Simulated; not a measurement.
# Er8Sb8Ni8, RPBE: a self-consistent calculation at fixed positions

Program: an electronic-structure code (development build), plane waves with its own PAW datasets. The cell is a crystal's, with a point defect. It was generated, and needn't be a real material.

## Input

Lengths are in Å, energies in eV and positions fractional. Keys for the starting density, mixing and convergence are left out.

```yaml
crystal:
  lattice:
    - [0.055055, 6.180464, 6.148214]
    - [9.458135, -2.991274, -0.016376]
    - [6.394171, 6.248791, -0.013272]
  atoms:
    - { symbol: Er, position: [0.507137, 0.263773, 0.11782] }
    - { symbol: Er, position: [0.479368, 0.245944, 0.667914] }
    - { symbol: Sb, position: [0.950659, 0.728798, 0.393688] }
    - { symbol: Er, position: [0.983846, 0.76845, 0.878285] }
    - { symbol: Er, position: [0.993875, 0.232973, 0.150642] }
    - { symbol: Er, position: [0.005873, 0.271592, 0.595963] }
    - { symbol: Er, position: [0.489733, 0.737106, 0.393398] }
    - { symbol: Er, position: [0.496236, 0.75011, 0.888588] }
    - { symbol: Ni, position: [0.279868, 0.130609, 0.050202] }
    - { symbol: Ni, position: [0.279809, 0.148167, 0.562082] }
    - { symbol: Ni, position: [0.746491, 0.621981, 0.320159] }
    - { symbol: Ni, position: [0.751005, 0.601392, 0.830577] }
    - { symbol: Ni, position: [0.715763, 0.090411, 0.123011] }
    - { symbol: Ni, position: [0.753535, 0.140767, 0.560535] }
    - { symbol: Ni, position: [0.226526, 0.62598, 0.343311] }
    - { symbol: Ni, position: [0.27052, 0.648003, 0.806939] }
    - { symbol: Sb, position: [0.004903, 0.005433, 0.976481] }
    - { symbol: Er, position: [0.025759, 0.027228, 0.486776] }
    - { symbol: Sb, position: [0.475942, 0.487964, 0.264051] }
    - { symbol: Sb, position: [0.464727, 0.460472, 0.787073] }
    - { symbol: Sb, position: [0.490001, 0.989645, 0.998274] }
    - { symbol: Sb, position: [0.48754, 0.010721, 0.47857] }
    - { symbol: Sb, position: [0.990707, 0.475309, 0.246637] }
    - { symbol: Sb, position: [0.967768, 0.492535, 0.780091] }
kpoints:
  mp_grid: { grid: [3, 3, 3], shift: [0.0, 0.5, 0.0] }
magnetization:
  spin_polarized: false
scf:
  occupations: { method: fermi_dirac }
  lower_state_search: "off"
hamiltonian:
  pseudopotentials: { kind: paw }
  xc: rpbe
basis:
  ecutwfc: 420
```

## Result

- Free energy: -195491.6861 eV per cell, -8145.4869 eV per atom (its zero depends on the PAW datasets)
- Energy extrapolated to zero smearing: -195489.4241 eV per cell
- Valence electrons: 440
- k-points at the start of the run: 14
- Spin: not polarised

Electrons near each atom are the smooth valence density's integral over a sphere (radii in Å: Er 1.40, Sb 1.40, Ni 1.38). The spheres may overlap, only waves up to 11 Å⁻¹ are summed, and the values aren't ionic charges.

| Atom | Electrons |
|---|---|
| Er 1 | 20.39 |
| Er 2 | 20.39 |
| Sb 3 | 13.11 |
| Er 4 | 20.24 |
| Er 5 | 20.23 |
| Er 6 | 20.29 |
| Er 7 | 20.22 |
| Er 8 | 20.13 |
| Ni 9 | 18.12 |
| Ni 10 | 18.09 |
| Ni 11 | 17.88 |
| Ni 12 | 18.01 |
| Ni 13 | 17.92 |
| Ni 14 | 18.01 |
| Ni 15 | 17.78 |
| Ni 16 | 17.77 |
| Sb 17 | 13.33 |
| Er 18 | 20.23 |
| Sb 19 | 13.33 |
| Sb 20 | 13.40 |
| Sb 21 | 13.33 |
| Sb 22 | 13.42 |
| Sb 23 | 13.36 |
| Sb 24 | 13.33 |

Long-wave Fourier components of the smooth valence density, as its integral over the cell times exp(-iG·r), in electrons:

| h k l | d, Å | Re | Im |
|---|---|---|---|
| 0 1 1 | 7.647 | -8.88 | 7.20 |
| 1 0 1 | 7.506 | -3.77 | 2.58 |
| 1 -1 0 | 7.137 | 8.55 | -1.40 |
| 0 1 0 | 7.122 | 2.88 | -18.4 |
| 1 0 0 | 6.150 | -10.1 | -3.74 |
| 1 1 1 | 5.729 | -10.1 | 13.8 |
| 0 0 1 | 5.689 | -3.75 | 0.13 |
| 0 2 1 | 4.838 | -8.82 | 5.02 |
| 1 -1 1 | 4.743 | 19.8 | -13.1 |
| 1 1 2 | 4.469 | 12.2 | -13.3 |
| 1 -2 0 | 4.375 | 14.8 | 8.96 |
| 1 -2 -1 | 4.237 | 0.96 | -6.10 |
| 1 -1 -1 | 4.203 | -18.8 | -21.1 |
| 2 0 1 | 4.171 | -9.01 | 4.44 |

This state isn't known to be the ground state.
